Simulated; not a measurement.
# Cr2S2, PBE: a self-consistent calculation at fixed positions

Program: an electronic-structure code (development build), plane waves with its own PAW datasets. The cell is a slab in vacuum. It was generated, and needn't be a real material.

## Input

Lengths are in Å, energies in eV and positions fractional. Keys for the starting density, mixing and convergence are left out.

```yaml
crystal:
  lattice:
    - [3.469563, 0.0, 0.0]
    - [-1.338765, -3.058959, 0.0]
    - [0.0, 0.0, 21.31572973]
  atoms:
    - { symbol: Cr, position: [0.020945, 0.973971, 0.39876655] }
    - { symbol: Cr, position: [0.160834, 0.108229, 0.52527908] }
    - { symbol: S, position: [0.974616, 0.522469, 0.60123345] }
    - { symbol: S, position: [0.47908, 0.867168, 0.46542878] }
kpoints:
  mp_grid: { grid: [6, 6, 1], shift: [0.5, 0.5, 0.0] }
magnetization:
  spin_polarized: false
scf:
  occupations: { method: fermi_dirac, width: 0.0503 }
  lower_state_search: "off"
hamiltonian:
  pseudopotentials: { kind: paw }
  xc: pbe
efield:
  axis: 3
  dipole_correction: true
  amplitude: -0.16
basis:
  ecutwfc: 420
```

## Result

- Free energy: -8556.9020 eV per cell, -2139.2255 eV per atom (its zero depends on the PAW datasets)
- Energy extrapolated to zero smearing: -8556.8678 eV per cell
- Valence electrons: 40
- k-points at the start of the run: 18
- Spin: not polarised

Electrons near each atom are the smooth valence density's integral over a sphere (radii in Å: Cr 1.40, S 1.32). The spheres may overlap, only waves up to 11 Å⁻¹ are summed, and the values aren't ionic charges.

| Atom | Electrons |
|---|---|
| Cr 1 | 13.16 |
| Cr 2 | 13.60 |
| S 3 | 5.13 |
| S 4 | 5.77 |

Long-wave Fourier components of the smooth valence density, as the integral over the cell of the density times exp(-iG·r), in electrons:

| h k l | d, Å | Re | Im |
|---|---|---|---|
| 0 0 1 | 21.316 | -35.3 | -3.77 |
| 0 0 2 | 10.658 | 23.5 | 5.62 |
| 0 0 3 | 7.105 | -9.55 | -4.51 |
| 0 0 4 | 5.329 | -1.10 | 0.65 |
| 0 0 5 | 4.263 | 5.53 | 4.66 |
| 0 0 6 | 3.553 | -3.96 | -9.58 |
| 1 0 0 | 3.179 | 14.7 | -9.38 |
| 1 0 1 | 3.144 | -12.0 | 6.50 |
| 1 0 -1 | 3.144 | -12.5 | 11.6 |
| 0 1 0 | 3.059 | 15.8 | -2.05 |
| 1 0 2 | 3.046 | 5.21 | -4.45 |
| 1 0 -2 | 3.046 | 6.78 | -11.9 |
| 0 0 7 | 3.045 | -0.99 | 12.4 |
| 0 1 1 | 3.028 | -12.3 | -3.78 |

This state isn't known to be the ground state. Spin polarisation was switched off, and a magnetic state may lie much lower.
